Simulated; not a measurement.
# Cu2O2, PBE +U: a self-consistent calculation at fixed positions

Program: an electronic-structure code (development build), plane waves with its own PAW datasets. The cell is a known structure type with other elements put in, at an estimated volume. It was generated, and needn't be a real material.

## Input

Lengths are in Å, energies in eV and positions fractional. Keys for the starting density, mixing and convergence are left out.

```yaml
crystal:
  lattice:
    - [2.09325581, 2.09325581, 0.0]
    - [-2.09325581, 2.09325581, 0.0]
    - [0.0, 0.0, 4.18651162]
  atoms:
    - { symbol: Cu, position: [0.0, 0.0, 0.0], spin: 1.0 }
    - { symbol: Cu, position: [0.5, 0.5, 0.5], spin: 1.0 }
    - { symbol: O, position: [0.0, 0.0, 0.5] }
    - { symbol: O, position: [0.5, 0.5, 0.0] }
kpoints:
  mp_grid: { grid: [6, 6, 4], shift: [0.5, 0.5, 0.0] }
magnetization:
  spin_polarized: true
scf:
  occupations: { method: gaussian, width: 0.0337 }
hamiltonian:
  pseudopotentials: { kind: paw }
  xc: pbe
  hubbard:
    projectors: all-electron-ortho-atomic
    sites: [{ species: Cu, l: d, u_eff: 2.74 }]
basis:
  ecutwfc: 420
```

## Result

- Free energy: -14380.5437 eV per cell, -3595.1359 eV per atom (its zero depends on the PAW datasets)
- Energy extrapolated to zero smearing: -14380.5436 eV per cell
- Valence electrons: 50
- k-points at the start of the run: 18
- Spin: collinear
- Total spin moment of the cell: about 0.3 μB

Electrons near each atom are the smooth valence density's integral over a sphere (radii in Å: Cu 1.40, O 0.95). The spheres may overlap, only waves up to 11 Å⁻¹ are summed, and the values aren't ionic charges. The spin moments are the program's own, from other spheres that don't overlap.

| Atom | Electrons | Spin moment, μB |
|---|---|---|
| Cu 1 | 18.83 | 0.09 |
| Cu 2 | 18.83 | 0.09 |
| O 3 | 5.61 | 0.07 |
| O 4 | 5.61 | 0.07 |

Long-wave Fourier components of the smooth valence density, as its integral over the cell times exp(-iG·r), in electrons:

| h k l | d, Å | Re | Im |
|---|---|---|---|
| 0 1 1 | 2.417 | 18.6 | 0.00 |
| 0 1 -1 | 2.417 | 18.6 | 0.00 |
| 1 0 1 | 2.417 | 18.6 | 0.00 |
| 1 0 -1 | 2.417 | 18.6 | 0.00 |
| 0 0 2 | 2.093 | 30.0 | 0.00 |
| 1 1 0 | 2.093 | 30.0 | 0.00 |
| 1 -1 0 | 2.093 | 30.0 | 0.00 |
| 0 2 0 | 1.480 | 20.5 | 0.00 |
| 1 1 2 | 1.480 | 20.5 | 0.00 |
| 1 1 -2 | 1.480 | 20.5 | 0.00 |
| 1 -1 2 | 1.480 | 20.5 | 0.00 |
| 1 -1 -2 | 1.480 | 20.5 | 0.00 |
| 2 0 0 | 1.480 | 20.5 | 0.00 |
| 0 1 3 | 1.262 | 11.4 | 0.00 |

This state isn't known to be the ground state.
